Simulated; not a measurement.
# BaNbS3Se, PBE +U with spin-orbit coupling: a self-consistent calculation at fixed positions

Program: an electronic-structure code (development build), plane waves with its own PAW datasets. The cell is a crystal's, with a point defect. It was generated, and needn't be a real material.

## Input

Lengths are in Å, energies in eV and positions fractional. Keys for the starting density, mixing and convergence are left out.

```yaml
crystal:
  lattice:
    - [4.853553, 0.041342, 0.085141]
    - [0.055148, 4.960986, -0.018197]
    - [0.099064, -0.004248, 5.181584]
  atoms:
    - { symbol: Ba, position: [0.991247, 0.005534, 0.004997] }
    - { symbol: Nb, position: [0.472261, 0.480924, 0.507043], spin: 1, spin_axis: [0.49232, -0.85825, -0.14499] }
    - { symbol: S, position: [0.518188, 0.484356, 0.010868] }
    - { symbol: S, position: [0.977593, 0.494193, 0.485695] }
    - { symbol: S, position: [0.525504, 0.034007, 0.515987] }
    - { symbol: Se, position: [0.48914, 0.858046, 0.838363] }
kpoints:
  mp_grid: { grid: [4, 4, 4], shift: [0.5, 0.0, 0.5] }
magnetization:
  noncollinear: true
  spin_orbit: true
scf:
  occupations: { method: cold, width: 0.0477 }
hamiltonian:
  pseudopotentials: { kind: paw_fr }
  xc: pbe
  hubbard:
    projectors: all-electron-ortho-atomic
    sites: [{ species: Nb, l: d, u_eff: 0.99 }]
basis:
  ecutwfc: 420
```

## Result

- Free energy: -18682.2219 eV per cell, -3113.7036 eV per atom (its zero depends on the PAW datasets)
- Energy extrapolated to zero smearing: -18682.2221 eV per cell
- Valence electrons: 57
- k-points at the start of the run: 64
- Spin: spinor wavefunctions
- Total spin moment of the cell: about (0.1, -0.3, -0.1) μB

Electrons near each atom are the smooth valence density's integral over a sphere (radii in Å: Ba 1.40, Nb 1.40, S 1.32, Se 1.40). The spheres may overlap, only waves up to 11 Å⁻¹ are summed, and the values aren't ionic charges. The spin moments are the program's own, under a smooth weight round each atom that overlaps its neighbours', so an atom can show some of a neighbour's spin and they needn't add up to the total.

| Atom | Electrons | Spin moment (x, y, z), μB |
|---|---|---|
| Ba 1 | 7.52 | 0.00, -0.01, 0.00 |
| Nb 2 | 11.62 | 0.06, -0.19, -0.03 |
| S 3 | 5.68 | 0.00, 0.00, 0.00 |
| S 4 | 5.44 | 0.00, 0.00, 0.00 |
| S 5 | 6.12 | 0.01, -0.03, 0.00 |
| Se 6 | 16.34 | 0.01, -0.01, 0.00 |

Eigenvalues of the Hubbard occupation matrices (spin and orbital together):

- Nb 2 4d: 0.35 0.36 0.36 0.39 0.42 0.43 0.47 0.49 0.53 0.55

Long-wave Fourier components of the smooth valence density, as its integral over the cell times exp(-iG·r), in electrons:

| h k l | d, Å | Re | Im |
|---|---|---|---|
| 0 0 1 | 5.179 | -0.79 | 11.7 |
| 0 1 0 | 4.960 | 0.50 | 7.60 |
| 1 0 0 | 4.850 | -21.2 | -0.45 |
| 1 0 1 | 3.607 | 3.46 | -10.5 |
| 0 1 -1 | 3.591 | 21.2 | -0.52 |
| 0 1 1 | 3.573 | 5.31 | 13.0 |
| 1 1 0 | 3.503 | 2.00 | -6.74 |
| 1 0 -1 | 3.477 | 1.70 | 11.5 |
| 1 -1 0 | 3.434 | 0.62 | 8.19 |
| 1 1 1 | 2.933 | 8.38 | -12.3 |
| 1 -1 1 | 2.902 | -6.45 | -2.23 |
| 1 1 -1 | 2.871 | -6.29 | -1.78 |
| 1 -1 -1 | 2.824 | 6.56 | 9.95 |
| 0 0 2 | 2.590 | 9.67 | 7.87 |

This state isn't known to be the ground state.
